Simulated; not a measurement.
# Ni2Cr4O8, PBE +U: a self-consistent calculation at fixed positions

Program: an electronic-structure code (development build), plane waves with its own PAW datasets. The cell matches entry 2009226 of the Crystallography Open Database, at 0.986 times its volume per atom.

## Input

Lengths are in Å, energies in eV and positions fractional. Keys for the starting density, mixing and convergence are left out.

```yaml
crystal:
  lattice:
    - [0.0, 4.13446645, 4.13446645]
    - [4.13446645, 0.0, 4.13446645]
    - [4.13446645, 4.13446645, 0.0]
  atoms:
    - { symbol: Ni, position: [0.375, 0.375, 0.375], spin: 2.0 }
    - { symbol: Ni, position: [0.625, 0.625, 0.625], spin: 2.0 }
    - { symbol: Cr, position: [0.0, 0.0, 0.5], spin: 3.0 }
    - { symbol: Cr, position: [0.0, 0.5, 0.0], spin: -3.0 }
    - { symbol: Cr, position: [0.0, 0.0, 0.0], spin: -3.0 }
    - { symbol: Cr, position: [0.5, 0.0, 0.0], spin: -3.0 }
    - { symbol: O, position: [0.2386, 0.2385, 0.2385] }
    - { symbol: O, position: [0.2156, 0.7615, 0.7614] }
    - { symbol: O, position: [0.2385, 0.2386, 0.7844] }
    - { symbol: O, position: [0.7615, 0.2156, 0.7615] }
    - { symbol: O, position: [0.7844, 0.2385, 0.2385] }
    - { symbol: O, position: [0.7615, 0.7614, 0.7615] }
    - { symbol: O, position: [0.2385, 0.7844, 0.2386] }
    - { symbol: O, position: [0.7614, 0.7615, 0.2156] }
kpoints:
  mp_grid: { grid: [4, 4, 4], shift: [0.0, 0.0, 0.0] }
magnetization:
  spin_polarized: true
scf:
  occupations: { method: fermi_dirac }
hamiltonian:
  pseudopotentials: { kind: paw }
  xc: pbe
  hubbard:
    projectors: all-electron-ortho-atomic
    sites:
      - { species: Cr, l: d, u: 2.83, j: 0.42 }
      - { species: Ni, l: d, u: 7.76, j: 0.45 }
basis:
  ecutwfc: 420
```

## Result

- Free energy: -29724.7776 eV per cell, -2123.1984 eV per atom (its zero depends on the PAW datasets)
- Energy extrapolated to zero smearing: -29724.7776 eV per cell
- Valence electrons: 140
- k-points at the start of the run: 36 (the crystal's symmetry wasn't imposed)
- Spin: collinear
- Total spin moment of the cell: about -2.0 μB

Electrons near each atom are the smooth valence density's integral over a sphere (radii in Å: Ni 1.38, Cr 1.40, O 0.95). The spheres may overlap, only waves up to 11 Å⁻¹ are summed, and the values aren't ionic charges. The spin moments are the program's own, from other spheres that don't overlap.

| Atom | Electrons | Spin moment, μB |
|---|---|---|
| Ni 1 | 17.67 | 1.70 |
| Ni 2 | 17.67 | 1.70 |
| Cr 3 | 14.22 | 2.36 |
| Cr 4 | 14.23 | -2.37 |
| Cr 5 | 14.23 | -2.38 |
| Cr 6 | 14.23 | -2.38 |
| O 7 | 5.80 | 0.02 |
| O 8 | 5.80 | 0.02 |
| O 9 | 5.80 | 0.01 |
| O 10 | 5.80 | 0.02 |
| O 11 | 5.80 | 0.02 |
| O 12 | 5.80 | 0.02 |
| O 13 | 5.80 | 0.01 |
| O 14 | 5.80 | -0.01 |

Long-wave Fourier components of the smooth valence density, as its integral over the cell times exp(-iG·r), in electrons:

| h k l | d, Å | Re | Im |
|---|---|---|---|
| 0 0 1 | 4.774 | 5.63 | 0.02 |
| 0 1 0 | 4.774 | 5.62 | -0.02 |
| 1 0 0 | 4.774 | 5.58 | 0.00 |
| 1 1 1 | 4.774 | -5.58 | 0.00 |
| 0 1 1 | 4.135 | -0.04 | -0.01 |
| 0 1 -1 | 2.924 | 27.1 | 0.08 |
| 1 0 -1 | 2.924 | 27.2 | 0.04 |
| 1 1 2 | 2.924 | -27.2 | 0.04 |
| 1 2 1 | 2.924 | -27.2 | -0.04 |
| 1 -1 0 | 2.924 | 27.2 | -0.04 |
| 2 1 1 | 2.924 | -27.2 | 0.00 |
| 0 1 2 | 2.493 | 32.4 | -0.04 |
| 0 2 1 | 2.493 | 32.4 | 0.04 |
| 1 0 2 | 2.493 | 32.4 | -0.04 |

This state isn't known to be the ground state.
